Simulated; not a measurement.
# In2Fe2O6, PBE: a self-consistent calculation at fixed positions

Program: an electronic-structure code (development build), plane waves with its own PAW datasets. The cell is a slab in vacuum. It was generated, and needn't be a real material.

## Input

Lengths are in Å, energies in eV and positions fractional. Keys for the starting density, mixing and convergence are left out.

```yaml
crystal:
  lattice:
    - [12.233456, 0.0, 0.0]
    - [-0.049292, 3.401753, 0.0]
    - [0.0, 0.0, 19.08259385]
  atoms:
    - { symbol: In, position: [0.993745, 0.625284, 0.55456789] }
    - { symbol: In, position: [0.496249, 0.603987, 0.55425129] }
    - { symbol: Fe, position: [0.257656, 0.137853, 0.50186542] }
    - { symbol: Fe, position: [0.751725, 0.59027, 0.44543211] }
    - { symbol: O, position: [0.094135, 0.040949, 0.5074575] }
    - { symbol: O, position: [0.59663, 0.632435, 0.44705854] }
    - { symbol: O, position: [0.426204, 0.140611, 0.50499643] }
    - { symbol: O, position: [0.902391, 0.638877, 0.45853372] }
    - { symbol: O, position: [0.261488, 0.591081, 0.55161104] }
    - { symbol: O, position: [0.754691, 0.6613, 0.55222589] }
kpoints:
  mp_grid: { grid: [2, 5, 1], shift: [0.0, 0.5, 0.0] }
magnetization:
  spin_polarized: false
scf:
  occupations: { method: fermi_dirac }
  lower_state_search: "off"
hamiltonian:
  pseudopotentials: { kind: paw }
  xc: pbe
efield:
  axis: 3
  dipole_correction: true
basis:
  ecutwfc: 420
```

## Result

- Free energy: -23547.2771 eV per cell, -2354.7277 eV per atom (its zero depends on the PAW datasets)
- Energy extrapolated to zero smearing: -23546.9706 eV per cell
- Valence electrons: 94
- k-points at the start of the run: 6
- Spin: not polarised

Electrons near each atom are the smooth valence density's integral over a sphere (radii in Å: In 1.40, Fe 1.40, O 0.95). The spheres may overlap, only waves up to 11 Å⁻¹ are summed, and the values aren't ionic charges.

| Atom | Electrons |
|---|---|
| In 1 | 11.36 |
| In 2 | 11.38 |
| Fe 3 | 15.74 |
| Fe 4 | 15.63 |
| O 5 | 5.51 |
| O 6 | 5.40 |
| O 7 | 5.57 |
| O 8 | 5.48 |
| O 9 | 5.50 |
| O 10 | 5.28 |

Long-wave Fourier components of the smooth valence density, as its integral over the cell times exp(-iG·r), in electrons:

| h k l | d, Å | Re | Im |
|---|---|---|---|
| 0 0 1 | 19.083 | -89.4 | 4.18 |
| 1 0 0 | 12.232 | -1.24 | 1.09 |
| 1 0 1 | 10.298 | 8.54 | 0.41 |
| 1 0 -1 | 10.298 | -6.28 | -0.18 |
| 0 0 2 | 9.541 | 76.6 | -7.41 |
| 1 0 2 | 7.523 | -14.5 | -3.95 |
| 1 0 -2 | 7.523 | 12.9 | -2.98 |
| 0 0 3 | 6.361 | -58.3 | 9.09 |
| 2 0 0 | 6.116 | -8.56 | 3.48 |
| 2 0 1 | 5.824 | 7.62 | 3.60 |
| 2 0 -1 | 5.824 | 9.61 | -10.4 |
| 1 0 3 | 5.643 | 18.5 | 8.76 |
| 1 0 -3 | 5.643 | -17.7 | 7.77 |
| 2 0 2 | 5.149 | -6.94 | -9.48 |

This state isn't known to be the ground state.
